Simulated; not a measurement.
# Pb2I4, a composed functional: a self-consistent calculation at fixed positions

Program: an electronic-structure code (development build), plane waves with its own PAW datasets. The cell is strained, with displaced atoms. It was generated, and needn't be a real material.

## Input

Lengths are in Å, energies in eV and positions fractional. Keys for the starting density, mixing and convergence are left out.

```yaml
crystal:
  lattice:
    - [6.671732, 3.778955, 0.110066]
    - [-2.454129, 4.177704, 0.112633]
    - [4.561034, -0.008358, 6.504548]
  atoms:
    - { symbol: Pb, position: [0.969283, 0.981357, 0.991192] }
    - { symbol: Pb, position: [0.510156, 0.494164, 0.998865] }
    - { symbol: I, position: [0.053586, 0.58325, 0.208698] }
    - { symbol: I, position: [0.579674, 0.105952, 0.196919] }
    - { symbol: I, position: [0.448686, 0.924311, 0.789509] }
    - { symbol: I, position: [0.953403, 0.381532, 0.778397] }
kpoints:
  mp_grid: { grid: [3, 4, 3], shift: [0.0, 0.0, 0.0] }
magnetization:
  spin_polarized: false
scf:
  occupations: { method: fermi_dirac }
  lower_state_search: "off"
hamiltonian:
  pseudopotentials: { kind: paw }
  xc: { exchange: r2scan, correlation: pbesol }
basis:
  ecutwfc: 500
```

## Result

- Free energy: -54023.8018 eV per cell, -9003.9670 eV per atom (its zero depends on the PAW datasets)
- Energy extrapolated to zero smearing: -54023.8018 eV per cell
- Valence electrons: 96
- k-points at the start of the run: 19
- Spin: not polarised

Electrons near each atom are the smooth valence density's integral over a sphere (radii in Å: Pb 1.40, I 1.40). The spheres may overlap, only waves up to 11 Å⁻¹ are summed, and the values aren't ionic charges.

| Atom | Electrons |
|---|---|
| Pb 1 | 12.09 |
| Pb 2 | 11.96 |
| I 3 | 15.16 |
| I 4 | 15.31 |
| I 5 | 15.17 |
| I 6 | 15.22 |

Long-wave Fourier components of the smooth valence density, as its integral over the cell times exp(-iG·r), in electrons:

| h k l | d, Å | Re | Im |
|---|---|---|---|
| 1 0 1 | 6.688 | 0.40 | 3.22 |
| 1 0 0 | 6.519 | 1.00 | 4.81 |
| 0 0 1 | 6.498 | 38.7 | 1.39 |
| 0 1 0 | 4.610 | 0.94 | -3.63 |
| 0 1 -1 | 4.465 | 0.00 | -3.86 |
| 1 -1 1 | 4.124 | -4.85 | 0.99 |
| 1 1 0 | 4.062 | -9.73 | 3.86 |
| 2 0 1 | 3.832 | -4.55 | 4.44 |
| 1 0 2 | 3.820 | -0.53 | 1.74 |
| 1 0 -1 | 3.725 | -3.20 | 3.11 |
| 1 1 1 | 3.536 | 46.5 | 2.76 |
| 1 -1 0 | 3.524 | -27.2 | 2.53 |
| 1 -1 2 | 3.442 | 49.8 | 1.50 |
| 1 1 -1 | 3.360 | -24.8 | 5.59 |

This state isn't known to be the ground state.
